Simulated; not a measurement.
# YbMn2Sb2, PBE: a self-consistent calculation at fixed positions

Program: an electronic-structure code (development build), plane waves with its own PAW datasets. The cell is strained, with displaced atoms. It was generated, and needn't be a real material.

## Input

Lengths are in Å, energies in eV and positions fractional. Keys for the starting density, mixing and convergence are left out.

```yaml
crystal:
  lattice:
    - [4.524441, 0.008479, 0.005894]
    - [-2.254877, 3.908225, 0.006485]
    - [0.009697, 0.017918, 7.441277]
  atoms:
    - { symbol: Yb, position: [0.012758, 0.996517, 0.031159] }
    - { symbol: Mn, position: [0.308915, 0.622405, 0.620304] }
    - { symbol: Mn, position: [0.676541, 0.276239, 0.405958] }
    - { symbol: Sb, position: [0.325814, 0.68885, 0.257527] }
    - { symbol: Sb, position: [0.710627, 0.406847, 0.751501] }
kpoints:
  mp_grid: { grid: [5, 5, 3], shift: [0.0, 0.5, 0.5] }
magnetization:
  spin_polarized: false
scf:
  occupations: { method: fermi_dirac, width: 0.0222 }
  lower_state_search: "off"
hamiltonian:
  pseudopotentials: { kind: paw }
  xc: pbe
basis:
  ecutwfc: 420
```

## Result

- Free energy: -34559.3674 eV per cell, -6911.8735 eV per atom (its zero depends on the PAW datasets)
- Energy extrapolated to zero smearing: -34559.3579 eV per cell
- Valence electrons: 84
- k-points at the start of the run: 38
- Spin: not polarised

Electrons near each atom are the smooth valence density's integral over a sphere (radii in Å: Yb 1.40, Mn 1.40, Sb 1.40). The spheres may overlap, only waves up to 11 Å⁻¹ are summed, and the values aren't ionic charges.

| Atom | Electrons |
|---|---|
| Yb 1 | 21.99 |
| Mn 2 | 14.20 |
| Mn 3 | 14.19 |
| Sb 4 | 13.25 |
| Sb 5 | 13.23 |

Long-wave Fourier components of the smooth valence density, as its integral over the cell times exp(-iG·r), in electrons:

| h k l | d, Å | Re | Im |
|---|---|---|---|
| 0 0 1 | 7.441 | -0.64 | -2.50 |
| 1 0 0 | 3.923 | 1.52 | -1.09 |
| 0 1 0 | 3.912 | -4.74 | 0.98 |
| 1 -1 0 | 3.910 | -6.21 | 0.09 |
| 0 0 2 | 3.721 | 1.30 | -6.71 |
| 1 0 1 | 3.477 | 18.7 | -2.94 |
| 0 1 1 | 3.470 | 28.0 | -9.11 |
| 1 0 -1 | 3.464 | 30.5 | -0.32 |
| 1 -1 -1 | 3.462 | 22.5 | -6.12 |
| 1 -1 1 | 3.461 | 34.0 | -2.45 |
| 0 1 -1 | 3.456 | 21.6 | 16.0 |
| 1 0 2 | 2.706 | 1.10 | -5.84 |
| 0 1 2 | 2.703 | 38.0 | -6.67 |
| 1 -1 -2 | 2.696 | 5.83 | 8.34 |

This state isn't known to be the ground state.
